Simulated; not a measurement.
# Dy2N2, r2SCAN: a self-consistent calculation at fixed positions

Program: an electronic-structure code (development build), plane waves with its own PAW datasets. The cell is a known structure type with other elements put in, at an estimated volume. It was generated, and needn't be a real material.

## Input

Lengths are in Å, energies in eV and positions fractional. Keys for the starting density, mixing and convergence are left out.

```yaml
crystal:
  lattice:
    - [2.41526154, 2.41526154, 0.0]
    - [-2.41526154, 2.41526154, 0.0]
    - [0.0, 0.0, 4.83052308]
  atoms:
    - { symbol: Dy, position: [0.0, 0.0, 0.0], spin: 5.0 }
    - { symbol: Dy, position: [0.5, 0.5, 0.5], spin: -5.0 }
    - { symbol: "N", position: [0.0, 0.0, 0.5] }
    - { symbol: "N", position: [0.5, 0.5, 0.0] }
kpoints:
  mp_grid: { grid: [5, 5, 4], shift: [0.5, 0.5, 0.5] }
magnetization:
  spin_polarized: true
scf:
  occupations: { method: fermi_dirac }
hamiltonian:
  pseudopotentials: { kind: paw }
  xc: r2scan
basis:
  ecutwfc: 500
```

## Result

- Free energy: -22013.4477 eV per cell, -5503.3619 eV per atom (its zero depends on the PAW datasets)
- Energy extrapolated to zero smearing: -22013.4411 eV per cell
- Valence electrons: 50
- k-points at the start of the run: 50 (the crystal's symmetry wasn't imposed)
- Spin: collinear
- Total spin moment of the cell: about 0.0 μB

Electrons near each atom are the smooth valence density's integral over a sphere (radii in Å: Dy 1.40, N 1.02). The spheres may overlap, only waves up to 11 Å⁻¹ are summed, and the values aren't ionic charges. The spin moments are the program's own, from other spheres that don't overlap.

| Atom | Electrons | Spin moment, μB |
|---|---|---|
| Dy 1 | 17.94 | 4.93 |
| Dy 2 | 17.94 | -4.93 |
| N 3 | 4.91 | 0.02 |
| N 4 | 4.91 | -0.02 |

Long-wave Fourier components of the smooth valence density, as its integral over the cell times exp(-iG·r), in electrons:

| h k l | d, Å | Re | Im |
|---|---|---|---|
| 0 1 1 | 2.789 | 17.1 | 0.00 |
| 0 1 -1 | 2.789 | 17.1 | 0.00 |
| 1 0 1 | 2.789 | 17.1 | 0.00 |
| 1 0 -1 | 2.789 | 17.1 | 0.00 |
| 0 0 2 | 2.415 | 26.7 | 0.00 |
| 1 1 0 | 2.415 | 26.7 | 0.00 |
| 1 -1 0 | 2.415 | 26.7 | 0.00 |
| 0 1 2 | 1.972 | -0.05 | 0.00 |
| 1 0 -2 | 1.972 | 0.05 | 0.00 |
| 0 2 0 | 1.708 | 16.4 | 0.00 |
| 1 1 2 | 1.708 | 16.4 | 0.00 |
| 1 1 -2 | 1.708 | 16.4 | 0.00 |
| 1 -1 2 | 1.708 | 16.4 | 0.00 |
| 1 -1 -2 | 1.708 | 16.5 | 0.00 |

This state isn't known to be the ground state. An open f shell has many self-consistent states, and a run often ends in a higher one.
